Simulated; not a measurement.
# Ge4Yb4Ir4, LDA: a self-consistent calculation at fixed positions

Program: an electronic-structure code (development build), plane waves with its own PAW datasets. The cell is a known structure type with other elements put in, then strained and with its atoms displaced. It was generated, and needn't be a real material.

## Input

Lengths are in Å, energies in eV and positions fractional. Keys for the starting density, mixing and convergence are left out.

```yaml
crystal:
  lattice:
    - [6.684932, -0.052166, 0.07315]
    - [-0.032382, 4.222099, -0.068018]
    - [0.081438, -0.121992, 7.33916]
  atoms:
    - { symbol: Ge, position: [0.256491, 0.256973, 0.082423] }
    - { symbol: Ge, position: [0.254043, 0.710242, 0.604383] }
    - { symbol: Ge, position: [0.697687, 0.191425, 0.389003] }
    - { symbol: Ge, position: [0.808949, 0.790845, 0.883777] }
    - { symbol: Yb, position: [0.981266, 0.2211, 0.704677] }
    - { symbol: Yb, position: [0.516395, 0.71959, 0.198144] }
    - { symbol: Yb, position: [0.519595, 0.199926, 0.784014] }
    - { symbol: Yb, position: [0.04055, 0.723375, 0.329448] }
    - { symbol: Ir, position: [0.357951, 0.281357, 0.42989] }
    - { symbol: Ir, position: [0.138467, 0.745428, 0.945228] }
    - { symbol: Ir, position: [0.856029, 0.270206, 0.06476] }
    - { symbol: Ir, position: [0.658929, 0.733171, 0.565159] }
kpoints:
  mp_grid: { grid: [3, 4, 3], shift: [0.0, 0.5, 0.5] }
magnetization:
  spin_polarized: false
scf:
  occupations: { method: fermi_dirac }
  lower_state_search: "off"
hamiltonian:
  pseudopotentials: { kind: paw }
  xc: lda
basis:
  ecutwfc: 420
```

## Result

- Free energy: -117766.4684 eV per cell, -9813.8724 eV per atom (its zero depends on the PAW datasets)
- Energy extrapolated to zero smearing: -117766.2000 eV per cell
- Valence electrons: 220
- k-points at the start of the run: 18
- Spin: not polarised

Electrons near each atom are the smooth valence density's integral over a sphere (radii in Å: Ge 1.40, Yb 1.40, Ir 1.40). The spheres may overlap, only waves up to 11 Å⁻¹ are summed, and the values aren't ionic charges.

| Atom | Electrons |
|---|---|
| Ge 1 | 13.39 |
| Ge 2 | 13.52 |
| Ge 3 | 13.63 |
| Ge 4 | 13.76 |
| Yb 5 | 22.39 |
| Yb 6 | 22.34 |
| Yb 7 | 22.37 |
| Yb 8 | 22.32 |
| Ir 9 | 16.32 |
| Ir 10 | 16.30 |
| Ir 11 | 16.12 |
| Ir 12 | 16.23 |

Long-wave Fourier components of the smooth valence density, as its integral over the cell times exp(-iG·r), in electrons:

| h k l | d, Å | Re | Im |
|---|---|---|---|
| 0 0 1 | 7.335 | -3.75 | 2.95 |
| 1 0 0 | 6.683 | 0.51 | 1.73 |
| 1 0 1 | 4.994 | 3.64 | 8.25 |
| 1 0 -1 | 4.888 | 18.4 | -6.51 |
| 0 1 0 | 4.220 | 0.39 | 0.98 |
| 0 1 -1 | 3.710 | -20.9 | -17.4 |
| 0 0 2 | 3.667 | -12.4 | 3.03 |
| 0 1 1 | 3.608 | 26.6 | 9.91 |
| 1 -1 0 | 3.592 | -6.73 | 3.21 |
| 1 1 0 | 3.544 | 4.70 | 17.9 |
| 2 0 0 | 3.342 | 18.6 | -9.71 |
| 1 -1 1 | 3.278 | 1.26 | -1.65 |
| 1 0 2 | 3.245 | -0.95 | 0.30 |
| 1 1 -1 | 3.211 | -0.76 | -7.42 |

This state isn't known to be the ground state.
